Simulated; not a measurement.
# Tl3La, PBE: a self-consistent calculation at fixed positions

Program: an electronic-structure code (development build), plane waves with its own PAW datasets. The cell is a known structure type with other elements put in, then strained and with its atoms displaced. It was generated, and needn't be a real material.

## Input

Lengths are in Å, energies in eV and positions fractional. Keys for the starting density, mixing and convergence are left out.

```yaml
crystal:
  lattice:
    - [4.736878, -0.066052, -0.020065]
    - [-0.066052, 4.866864, -0.006521]
    - [-0.020065, -0.006521, 4.827712]
  atoms:
    - { symbol: Tl, position: [0.012009, 0.514236, 0.472802] }
    - { symbol: Tl, position: [0.511397, 0.001586, 0.542607] }
    - { symbol: Tl, position: [0.503085, 0.502037, 0.000556] }
    - { symbol: La, position: [0.998706, 0.001089, 0.998145] }
kpoints:
  mp_grid: { grid: [4, 4, 4], shift: [0.5, 0.5, 0.0] }
magnetization:
  spin_polarized: false
scf:
  occupations: { method: fermi_dirac }
  lower_state_search: "off"
hamiltonian:
  pseudopotentials: { kind: paw }
  xc: pbe
basis:
  ecutwfc: 420
```

## Result

- Free energy: -40583.7546 eV per cell, -10145.9386 eV per atom (its zero depends on the PAW datasets)
- Energy extrapolated to zero smearing: -40583.7165 eV per cell
- Valence electrons: 50
- k-points at the start of the run: 32
- Spin: not polarised

Electrons near each atom are the smooth valence density's integral over a sphere (radii in Å: Tl 1.40, La 1.40). The spheres may overlap, only waves up to 11 Å⁻¹ are summed, and the values aren't ionic charges.

| Atom | Electrons |
|---|---|
| Tl 1 | 11.32 |
| Tl 2 | 11.34 |
| Tl 3 | 11.34 |
| La 4 | 8.25 |

Long-wave Fourier components of the smooth valence density, as its integral over the cell times exp(-iG·r), in electrons:

| h k l | d, Å | Re | Im |
|---|---|---|---|
| 0 1 0 | 4.865 | -2.76 | 0.87 |
| 0 0 1 | 4.828 | -2.32 | 0.99 |
| 1 0 0 | 4.735 | -2.84 | 0.21 |
| 1 -1 0 | 3.441 | -3.03 | 0.40 |
| 0 1 -1 | 3.432 | -3.06 | -4.06 |
| 0 1 1 | 3.422 | -2.78 | 2.96 |
| 1 0 -1 | 3.395 | -2.97 | 3.53 |
| 1 0 1 | 3.366 | -3.47 | -3.04 |
| 1 1 0 | 3.348 | -2.94 | 1.66 |
| 1 -1 -1 | 2.808 | 22.4 | 0.30 |
| 1 -1 1 | 2.797 | 22.1 | -0.86 |
| 1 1 -1 | 2.761 | 21.7 | -1.12 |
| 1 1 1 | 2.741 | 21.5 | -2.26 |
| 0 2 0 | 2.433 | 18.3 | -1.21 |

This state isn't known to be the ground state.
